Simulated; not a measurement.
# P2Fe2Se6, ωPBEh: a self-consistent calculation at fixed positions

Program: an electronic-structure code (development build), plane waves with its own PAW datasets. The cell matches entry 1527653 of the Crystallography Open Database, at 1.000 times its volume per atom.

## Input

Lengths are in Å, energies in eV and positions fractional. Keys for the starting density, mixing and convergence are left out.

```yaml
crystal:
  lattice:
    - [6.265589, 0.0, 0.0]
    - [-3.132795, 5.42616, 0.0]
    - [-3.132795, 1.80872, 6.600621]
  atoms:
    - { symbol: P, position: [0.5569, 0.4431, 0.6707] }
    - { symbol: Fe, position: [0.8313, 0.1687, 0.4939] }
    - { symbol: Fe, position: [0.1658, 0.8342, 0.4974] }
    - { symbol: Se, position: [0.5697, 0.0582, 0.7438] }
    - { symbol: Se, position: [0.9418, 0.7677, 0.7438] }
    - { symbol: Se, position: [0.2323, 0.4303, 0.7438] }
    - { symbol: P, position: [0.4437, 0.5563, 0.3311] }
    - { symbol: Se, position: [0.4115, 0.917, 0.24] }
    - { symbol: Se, position: [0.083, 0.2545, 0.24] }
    - { symbol: Se, position: [0.7455, 0.5885, 0.24] }
kpoints:
  mp_grid: { grid: [2, 2, 2], shift: [0, 0, 0] }
magnetization:
  spin_polarized: false
scf:
  occupations: { method: fermi_dirac }
hamiltonian:
  pseudopotentials: { kind: paw }
  xc: wpbeh
basis:
  ecutwfc: 420
```

## Result

The hybrid ran on the mesh above. Its free energy and density were then corrected to a 4×4×3 mesh, by adding the change that a PBE run showed between the two meshes.

- Free energy: -43294.4849 eV per cell, -4329.4485 eV per atom (its zero depends on the PAW datasets)
- Valence electrons: 138
- k-points at the start of the run: 4
- Spin: not polarised

Electrons near each atom are the smooth valence density's integral over a sphere (radii in Å: P 1.39, Fe 1.40, Se 1.40). The spheres may overlap, only waves up to 11 Å⁻¹ are summed, and the values aren't ionic charges.

| Atom | Electrons |
|---|---|
| P 1 | 4.82 |
| Fe 2 | 15.22 |
| Fe 3 | 15.36 |
| Se 4 | 15.01 |
| Se 5 | 15.01 |
| Se 6 | 15.01 |
| P 7 | 5.23 |
| Se 8 | 15.12 |
| Se 9 | 15.12 |
| Se 10 | 15.12 |

Long-wave Fourier components of the smooth valence density, as the integral over the cell of the density times exp(-iG·r), in electrons:

| h k l | d, Å | Re | Im |
|---|---|---|---|
| 0 0 1 | 6.601 | -32.2 | -0.80 |
| 0 1 0 | 5.233 | 9.41 | 3.18 |
| 1 0 0 | 5.233 | 9.41 | -3.18 |
| 1 -1 -1 | 5.233 | 9.41 | 3.18 |
| 1 0 -1 | 4.758 | -11.7 | -1.67 |
| 0 1 1 | 4.758 | -11.7 | 1.67 |
| 1 -1 0 | 4.758 | -11.7 | 1.67 |
| 0 1 -1 | 3.657 | -9.29 | -1.49 |
| 1 0 1 | 3.657 | -9.29 | 1.49 |
| 1 -1 -2 | 3.657 | -9.29 | -1.49 |
| 0 0 2 | 3.300 | -46.4 | -5.67 |
| 0 1 2 | 3.199 | 11.7 | -2.22 |
| 1 0 -2 | 3.199 | 11.7 | 2.22 |
| 1 -1 1 | 3.199 | 11.7 | -2.22 |

This state isn't known to be the ground state. Spin polarisation was switched off, and a magnetic state may lie much lower.
